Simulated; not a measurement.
# Ni4Ga2O8, PBE +U: a self-consistent calculation at fixed positions

Program: an electronic-structure code (development build), plane waves with its own PAW datasets. The cell is a known structure type with other elements put in, at an estimated volume. It was generated, and needn't be a real material.

## Input

Lengths are in Å, energies in eV and positions fractional. Keys for the starting density, mixing and convergence are left out.

```yaml
crystal:
  lattice:
    - [0.0, 4.15084505, 4.15084505]
    - [4.15084505, 0.0, 4.15084505]
    - [4.15084505, 4.15084505, 0.0]
  atoms:
    - { symbol: Ni, position: [0.625, 0.625, 0.625] }
    - { symbol: Ni, position: [0.125, 0.625, 0.625] }
    - { symbol: Ni, position: [0.625, 0.625, 0.125] }
    - { symbol: Ni, position: [0.625, 0.125, 0.625] }
    - { symbol: Ga, position: [0.0, 0.0, 0.0] }
    - { symbol: Ga, position: [0.25, 0.25, 0.25] }
    - { symbol: O, position: [0.3675, 0.3675, 0.3675] }
    - { symbol: O, position: [0.3525, 0.8825, 0.8825] }
    - { symbol: O, position: [0.3675, 0.3675, 0.8975] }
    - { symbol: O, position: [0.8825, 0.3525, 0.8825] }
    - { symbol: O, position: [0.8975, 0.3675, 0.3675] }
    - { symbol: O, position: [0.8825, 0.8825, 0.8825] }
    - { symbol: O, position: [0.3675, 0.8975, 0.3675] }
    - { symbol: O, position: [0.8825, 0.8825, 0.3525] }
kpoints:
  mp_grid: { grid: [4, 4, 4], shift: [0.0, 0.0, 0.0] }
magnetization:
  spin_polarized: true
scf:
  occupations: { method: fermi_dirac }
hamiltonian:
  pseudopotentials: { kind: paw }
  xc: pbe
  hubbard:
    projectors: all-electron-ortho-atomic
    sites: [{ species: Ni, l: d, u_eff: 3.31 }]
basis:
  ecutwfc: 420
```

## Result

- Free energy: -35451.5477 eV per cell, -2532.2534 eV per atom (its zero depends on the PAW datasets)
- Energy extrapolated to zero smearing: -35451.4471 eV per cell
- Valence electrons: 146
- k-points at the start of the run: 8
- Spin: collinear
- Total spin moment of the cell: about 6.0 μB

Electrons near each atom are the smooth valence density's integral over a sphere (radii in Å: Ni 1.38, Ga 1.40, O 0.95). The spheres may overlap, only waves up to 11 Å⁻¹ are summed, and the values aren't ionic charges. The spin moments are the program's own, from other spheres that don't overlap.

| Atom | Electrons | Spin moment, μB |
|---|---|---|
| Ni 1 | 17.35 | 1.52 |
| Ni 2 | 17.35 | 1.52 |
| Ni 3 | 17.35 | 1.52 |
| Ni 4 | 17.35 | 1.52 |
| Ga 5 | 15.06 | 0.00 |
| Ga 6 | 15.06 | 0.00 |
| O 7 | 5.74 | -0.02 |
| O 8 | 5.74 | -0.02 |
| O 9 | 5.74 | -0.02 |
| O 10 | 5.74 | -0.02 |
| O 11 | 5.74 | -0.02 |
| O 12 | 5.74 | -0.02 |
| O 13 | 5.74 | -0.02 |
| O 14 | 5.74 | -0.02 |

Long-wave Fourier components of the smooth valence density, as its integral over the cell times exp(-iG·r), in electrons:

| h k l | d, Å | Re | Im |
|---|---|---|---|
| 0 0 1 | 4.793 | -9.24 | 9.24 |
| 0 1 0 | 4.793 | -9.24 | 9.24 |
| 1 0 0 | 4.793 | -9.24 | 9.24 |
| 1 1 1 | 4.793 | -9.24 | -9.24 |
| 0 1 -1 | 2.935 | 18.0 | 0.00 |
| 1 0 -1 | 2.935 | 18.0 | 0.00 |
| 1 1 2 | 2.935 | 18.0 | 0.00 |
| 1 2 1 | 2.935 | 18.0 | 0.00 |
| 1 -1 0 | 2.935 | 18.0 | 0.00 |
| 2 1 1 | 2.935 | 18.0 | 0.00 |
| 0 1 2 | 2.503 | 26.0 | 26.0 |
| 0 2 1 | 2.503 | 26.0 | 26.0 |
| 1 0 2 | 2.503 | 26.0 | 26.0 |
| 1 1 -1 | 2.503 | 26.0 | -26.0 |

This state isn't known to be the ground state.
